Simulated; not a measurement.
# K2ClC2O6, r2SCAN: a self-consistent calculation at fixed positions

Program: an electronic-structure code (development build), plane waves with its own PAW datasets. The cell is a known structure type with other elements put in, then strained and with its atoms displaced. It was generated, and needn't be a real material.

## Input

Lengths are in Å, energies in eV and positions fractional. Keys for the starting density, mixing and convergence are left out.

```yaml
crystal:
  lattice:
    - [2.733377, 4.81229, -0.05833]
    - [-2.74302, 4.817857, -0.026218]
    - [-0.032894, -3.264934, 6.171743]
  atoms:
    - { symbol: K, position: [0.210651, 0.20623, 0.626316] }
    - { symbol: K, position: [0.793401, 0.789659, 0.370507] }
    - { symbol: Cl, position: [0.006478, 0.992883, 0.998875] }
    - { symbol: C, position: [0.58351, 0.590204, 0.76197] }
    - { symbol: C, position: [0.416296, 0.407681, 0.235494] }
    - { symbol: O, position: [0.723903, 0.317396, 0.766346] }
    - { symbol: O, position: [0.720768, 0.729146, 0.760278] }
    - { symbol: O, position: [0.306539, 0.725338, 0.763961] }
    - { symbol: O, position: [0.271604, 0.694072, 0.238097] }
    - { symbol: O, position: [0.693809, 0.272953, 0.238398] }
    - { symbol: O, position: [0.273669, 0.276661, 0.239615] }
kpoints:
  mp_grid: { grid: [4, 4, 3], shift: [0.0, 0.5, 0.5] }
magnetization:
  spin_polarized: false
scf:
  occupations: { method: fermi_dirac }
  lower_state_search: "off"
hamiltonian:
  pseudopotentials: { kind: paw }
  xc: r2scan
basis:
  ecutwfc: 500
```

## Result

- Free energy: -8078.7433 eV per cell, -734.4312 eV per atom (its zero depends on the PAW datasets)
- Energy extrapolated to zero smearing: -8078.6628 eV per cell
- Valence electrons: 69
- k-points at the start of the run: 24
- Spin: not polarised

Electrons near each atom are the smooth valence density's integral over a sphere (radii in Å: K 1.40, Cl 1.28, C 1.06, O 0.95). The spheres may overlap, only waves up to 11 Å⁻¹ are summed, and the values aren't ionic charges.

| Atom | Electrons |
|---|---|
| K 1 | 7.83 |
| K 2 | 7.83 |
| Cl 3 | 5.83 |
| C 4 | 5.55 |
| C 5 | 5.40 |
| O 6 | 5.85 |
| O 7 | 5.81 |
| O 8 | 5.83 |
| O 9 | 5.77 |
| O 10 | 5.84 |
| O 11 | 5.81 |

Long-wave Fourier components of the smooth valence density, as its integral over the cell times exp(-iG·r), in electrons:

| h k l | d, Å | Re | Im |
|---|---|---|---|
| 0 0 1 | 6.143 | -1.45 | -0.07 |
| 1 1 -1 | 4.678 | -3.37 | -0.04 |
| 0 1 0 | 4.614 | -3.44 | 0.40 |
| 1 0 0 | 4.584 | -3.45 | -0.28 |
| 1 0 -1 | 4.259 | 6.11 | 0.42 |
| 1 1 0 | 4.236 | 6.53 | -0.14 |
| 0 1 -1 | 4.230 | 6.46 | 0.29 |
| 1 1 -2 | 3.358 | -3.30 | -0.39 |
| 0 1 1 | 3.314 | -3.69 | 0.04 |
| 1 0 1 | 3.278 | -3.26 | -0.40 |
| 0 0 2 | 3.071 | -28.0 | 0.35 |
| 1 0 -2 | 2.940 | 23.4 | -0.37 |
| 0 1 -2 | 2.913 | 23.0 | 0.00 |
| 1 1 1 | 2.902 | 23.5 | 0.09 |

This state isn't known to be the ground state.
